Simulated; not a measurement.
# Au2Yb2Sb2, PBE0: a self-consistent calculation at fixed positions

Program: an electronic-structure code (development build), plane waves with its own PAW datasets. The cell is strained, with displaced atoms. It was generated, and needn't be a real material.

## Input

Lengths are in Å, energies in eV and positions fractional. Keys for the starting density, mixing and convergence are left out.

```yaml
crystal:
  lattice:
    - [4.584393, -0.000446, 0.003232]
    - [-2.292582, 3.987361, -0.000691]
    - [0.005387, 0.00178, 7.675023]
  atoms:
    - { symbol: Au, position: [0.368014, 0.710799, 0.056242] }
    - { symbol: Au, position: [0.648728, 0.305285, 0.547436] }
    - { symbol: Yb, position: [0.018748, 0.984428, 0.247041] }
    - { symbol: Yb, position: [0.935142, 0.944888, 0.743514] }
    - { symbol: Sb, position: [0.34268, 0.669492, 0.470499] }
    - { symbol: Sb, position: [0.679984, 0.318935, 0.98208] }
kpoints:
  mp_grid: { grid: [3, 3, 1], shift: [0, 0, 0] }
magnetization:
  spin_polarized: false
scf:
  occupations: { method: fermi_dirac, width: 0.0883 }
hamiltonian:
  pseudopotentials: { kind: paw }
  xc: pbe0
basis:
  ecutwfc: 420
```

## Result

The hybrid ran on the mesh above. Its free energy and density were then corrected to a 5×5×3 mesh, by adding the change that a PBE run showed between the two meshes.

- Free energy: -66862.5919 eV per cell, -11143.7653 eV per atom (its zero depends on the PAW datasets)
- Valence electrons: 116
- k-points at the start of the run: 5
- Spin: not polarised

Electrons near each atom are the smooth valence density's integral over a sphere (radii in Å: Au 1.40, Yb 1.40, Sb 1.40). The spheres may overlap, only waves up to 11 Å⁻¹ are summed, and the values aren't ionic charges.

| Atom | Electrons |
|---|---|
| Au 1 | 18.05 |
| Au 2 | 18.01 |
| Yb 3 | 22.17 |
| Yb 4 | 22.15 |
| Sb 5 | 13.31 |
| Sb 6 | 13.33 |

Long-wave Fourier components of the smooth valence density, as the integral over the cell of the density times exp(-iG·r), in electrons:

| h k l | d, Å | Re | Im |
|---|---|---|---|
| 0 0 1 | 7.675 | -0.67 | -1.91 |
| 0 1 0 | 3.987 | 18.4 | 8.38 |
| 1 -1 0 | 3.975 | 9.53 | -1.58 |
| 1 0 0 | 3.974 | 7.40 | 7.05 |
| 0 0 2 | 3.837 | 5.05 | -13.0 |
| 0 1 1 | 3.539 | 8.02 | 5.33 |
| 0 1 -1 | 3.538 | -4.97 | 6.94 |
| 1 0 1 | 3.531 | -18.5 | -2.47 |
| 1 -1 1 | 3.531 | 2.59 | 5.33 |
| 1 -1 -1 | 3.528 | -6.72 | 3.60 |
| 1 0 -1 | 3.527 | 18.4 | -2.40 |
| 0 1 2 | 2.766 | -41.9 | -8.19 |
| 0 1 -2 | 2.764 | -43.3 | -7.54 |
| 1 0 2 | 2.763 | -47.7 | 1.77 |

This state isn't known to be the ground state.
